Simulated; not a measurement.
# TiHS2, CAM-B3LYP: a self-consistent calculation at fixed positions

Program: an electronic-structure code (development build), plane waves with its own PAW datasets. The cell is a known structure type with other elements put in, then strained and with its atoms displaced. It was generated, and needn't be a real material.

## Input

Lengths are in Å, energies in eV and positions fractional. Keys for the starting density, mixing and convergence are left out.

```yaml
crystal:
  lattice:
    - [1.596529, 2.644438, 0.068237]
    - [-1.637706, 2.668212, 0.066902]
    - [-1.621339, 1.051616, 6.157813]
  atoms:
    - { symbol: Ti, position: [0.969143, 0.0415, 0.986316], spin: 1.0 }
    - { symbol: H, position: [0.473835, 0.99553, 0.503592], spin: 0.0 }
    - { symbol: S, position: [0.242834, 0.441232, 0.821349], spin: 0.0 }
    - { symbol: S, position: [0.744152, 0.525985, 0.179712], spin: 0.0 }
kpoints:
  mp_grid: { grid: [7, 7, 3], shift: [0, 0, 0] }
magnetization:
  spin_polarized: true
scf:
  occupations: { method: fermi_dirac }
hamiltonian:
  pseudopotentials: { kind: paw }
  xc: cam_b3lyp
basis:
  ecutwfc: 420
```

## Result

- Free energy: -4331.6019 eV per cell, -1082.9005 eV per atom (its zero depends on the PAW datasets)
- Energy extrapolated to zero smearing: -4331.6019 eV per cell
- Valence electrons: 25
- k-points at the start of the run: 74
- Spin: collinear
- Total spin moment of the cell: about 1.0 μB

Electrons near each atom are the smooth valence density's integral over a sphere (radii in Å: Ti 1.40, H 0.66, S 1.32). The spheres may overlap, only waves up to 11 Å⁻¹ are summed, and the values aren't ionic charges. The spin moments are the program's own, from other spheres that don't overlap.

| Atom | Electrons | Spin moment, μB |
|---|---|---|
| Ti 1 | 12.84 | 0.06 |
| H 2 | 0.47 | 0.72 |
| S 3 | 6.25 | 0.02 |
| S 4 | 5.91 | 0.04 |

Long-wave Fourier components of the smooth valence density, as its integral over the cell times exp(-iG·r), in electrons:

| h k l | d, Å | Re | Im |
|---|---|---|---|
| 0 0 1 | 6.130 | 13.7 | 0.86 |
| 0 0 2 | 3.065 | 4.59 | 1.29 |
| 0 1 1 | 2.760 | 5.35 | -1.31 |
| 1 0 0 | 2.724 | 6.09 | 1.23 |
| 0 1 0 | 2.643 | 2.79 | -2.16 |
| 1 0 -1 | 2.609 | 3.26 | 0.65 |
| 1 1 0 | 2.608 | 4.79 | -0.73 |
| 1 1 1 | 2.585 | 2.99 | -0.40 |
| 0 1 2 | 2.406 | 9.15 | -0.29 |
| 1 0 1 | 2.385 | 9.18 | 1.78 |
| 1 1 -1 | 2.249 | 7.78 | -0.40 |
| 1 1 2 | 2.205 | 3.40 | 0.26 |
| 0 1 -1 | 2.192 | 2.84 | -2.06 |
| 1 0 -2 | 2.171 | 2.88 | -0.05 |

This state isn't known to be the ground state. A hybrid can settle in a wrong state on a partly filled d or f shell, so these values are doubtful.
